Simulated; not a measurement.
# Li4Si2Ba2, r2SCAN: a self-consistent calculation at fixed positions

Program: an electronic-structure code (development build), plane waves with its own PAW datasets. The cell is strained, with displaced atoms. It was generated, and needn't be a real material.

## Input

Lengths are in Å, energies in eV and positions fractional. Keys for the starting density, mixing and convergence are left out.

```yaml
crystal:
  lattice:
    - [4.837519, -0.012486, -0.029234]
    - [-0.017781, 6.802806, -0.090211]
    - [-0.038547, -0.083528, 6.402874]
  atoms:
    - { symbol: Li, position: [0.997813, 0.24439, 0.60401] }
    - { symbol: Li, position: [0.994982, 0.73795, 0.589872] }
    - { symbol: Li, position: [0.497502, 0.258045, 0.398246] }
    - { symbol: Li, position: [0.501737, 0.752214, 0.405627] }
    - { symbol: Si, position: [0.003673, 0.499365, 0.30272] }
    - { symbol: Si, position: [0.496426, 0.991214, 0.681785] }
    - { symbol: Ba, position: [0.000196, 0.99377, 0.101365] }
    - { symbol: Ba, position: [0.503983, 0.511668, 0.910343] }
kpoints:
  mp_grid: { grid: [4, 3, 3], shift: [0.5, 0.0, 0.5] }
magnetization:
  spin_polarized: false
scf:
  occupations: { method: fermi_dirac }
  lower_state_search: "off"
hamiltonian:
  pseudopotentials: { kind: paw }
  xc: r2scan
basis:
  ecutwfc: 500
```

## Result

- Free energy: -14029.6345 eV per cell, -1753.7043 eV per atom (its zero depends on the PAW datasets)
- Energy extrapolated to zero smearing: -14029.6134 eV per cell
- Valence electrons: 40
- k-points at the start of the run: 18
- Spin: not polarised

Electrons near each atom are the smooth valence density's integral over a sphere (radii in Å: Li 1.40, Si 1.40, Ba 1.40). The spheres may overlap, only waves up to 11 Å⁻¹ are summed, and the values aren't ionic charges.

| Atom | Electrons |
|---|---|
| Li 1 | 2.59 |
| Li 2 | 2.69 |
| Li 3 | 2.61 |
| Li 4 | 2.73 |
| Si 5 | 3.07 |
| Si 6 | 3.06 |
| Ba 7 | 7.34 |
| Ba 8 | 7.35 |

Long-wave Fourier components of the smooth valence density, as the integral over the cell of the density times exp(-iG·r), in electrons:

| h k l | d, Å | Re | Im |
|---|---|---|---|
| 0 1 0 | 6.801 | -0.19 | 1.04 |
| 0 0 1 | 6.401 | 1.47 | -0.61 |
| 1 0 0 | 4.837 | 0.00 | 0.12 |
| 0 1 -1 | 4.724 | -0.18 | 2.14 |
| 0 1 1 | 4.601 | -0.49 | -1.54 |
| 1 -1 0 | 3.952 | 6.12 | 0.17 |
| 1 1 0 | 3.932 | 5.91 | -0.43 |
| 1 0 -1 | 3.882 | 0.10 | 4.73 |
| 1 0 1 | 3.837 | -0.16 | -4.47 |
| 0 2 0 | 3.401 | 3.55 | -0.28 |
| 1 1 -1 | 3.388 | 7.39 | 0.04 |
| 1 -1 1 | 3.371 | 7.40 | -0.24 |
| 1 -1 -1 | 3.355 | 8.22 | 0.31 |
| 1 1 1 | 3.313 | 8.40 | -0.46 |

This state isn't known to be the ground state.
